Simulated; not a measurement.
# Li4Si2O6Ce3Tl, PBE: a self-consistent calculation at fixed positions

Program: an electronic-structure code (development build), plane waves with its own PAW datasets. The cell is a stack of two films. It was generated, and needn't be a real material.

## Input

Lengths are in Å, energies in eV and positions fractional. Keys for the starting density, mixing and convergence are left out.

```yaml
crystal:
  lattice:
    - [5.215477, 0.01868, 0.056423]
    - [-0.017301, -4.780717, -0.098268]
    - [0.112814, 0.212136, 10.248874]
  atoms:
    - { symbol: Li, position: [0.384387, 0.374886, 0.227969] }
    - { symbol: Li, position: [0.518671, 0.855679, 0.390587] }
    - { symbol: Li, position: [0.885355, 0.360236, 0.081992] }
    - { symbol: Li, position: [0.552343, 0.871535, 0.093376] }
    - { symbol: Si, position: [0.048106, 0.858482, 0.24632] }
    - { symbol: Si, position: [0.877314, 0.390005, 0.389344] }
    - { symbol: O, position: [0.336087, 0.953315, 0.236385] }
    - { symbol: O, position: [0.608132, 0.465149, 0.377953] }
    - { symbol: O, position: [0.893849, 0.94031, 0.094986] }
    - { symbol: O, position: [0.527851, 0.428181, 0.066493] }
    - { symbol: O, position: [0.033219, 0.52279, 0.258538] }
    - { symbol: O, position: [0.910258, 0.008343, 0.353288] }
    - { symbol: Ce, position: [0.2468, 0.631596, 0.853985] }
    - { symbol: Ce, position: [0.766854, 0.598979, 0.613327] }
    - { symbol: Ce, position: [0.787245, 0.122138, 0.858106] }
    - { symbol: Tl, position: [0.262673, 0.131674, 0.617206] }
kpoints:
  mp_grid: { grid: [4, 4, 2], shift: [0.0, 0.0, 0.0] }
magnetization:
  spin_polarized: false
scf:
  occupations: { method: fermi_dirac }
  lower_state_search: "off"
hamiltonian:
  pseudopotentials: { kind: paw }
  xc: pbe
basis:
  ecutwfc: 420
```

## Result

- Free energy: -36673.8930 eV per cell, -2292.1183 eV per atom (its zero depends on the PAW datasets)
- Energy extrapolated to zero smearing: -36673.5371 eV per cell
- Valence electrons: 105
- k-points at the start of the run: 20
- Spin: not polarised

Electrons near each atom are the smooth valence density's integral over a sphere (radii in Å: Li 1.40, Si 1.40, O 0.95, Ce 1.40, Tl 1.40). The spheres may overlap, only waves up to 11 Å⁻¹ are summed, and the values aren't ionic charges.

| Atom | Electrons |
|---|---|
| Li 1 | 3.76 |
| Li 2 | 3.29 |
| Li 3 | 3.38 |
| Li 4 | 3.74 |
| Si 5 | 7.88 |
| Si 6 | 6.36 |
| O 7 | 5.89 |
| O 8 | 5.95 |
| O 9 | 5.70 |
| O 10 | 5.56 |
| O 11 | 5.98 |
| O 12 | 6.01 |
| Ce 13 | 9.35 |
| Ce 14 | 9.47 |
| Ce 15 | 9.39 |
| Tl 16 | 11.34 |

Long-wave Fourier components of the smooth valence density, as its integral over the cell times exp(-iG·r), in electrons:

| h k l | d, Å | Re | Im |
|---|---|---|---|
| 0 0 1 | 10.241 | -0.81 | -6.98 |
| 1 0 0 | 5.215 | 3.31 | 4.80 |
| 0 0 2 | 5.120 | -9.88 | -1.57 |
| 0 1 0 | 4.778 | 0.15 | -1.65 |
| 1 0 1 | 4.688 | 2.54 | -0.26 |
| 1 0 -1 | 4.607 | -3.62 | 2.20 |
| 0 1 -1 | 4.399 | -2.19 | 2.43 |
| 0 1 1 | 4.263 | 4.31 | 1.34 |
| 1 0 2 | 3.693 | -10.7 | 12.7 |
| 1 0 -2 | 3.615 | -0.71 | 7.20 |
| 0 1 -2 | 3.567 | -0.30 | -0.49 |
| 1 -1 0 | 3.534 | 5.61 | -5.47 |
| 1 1 0 | 3.511 | 6.76 | -2.71 |
| 0 1 2 | 3.424 | -4.69 | -5.76 |

This state isn't known to be the ground state.
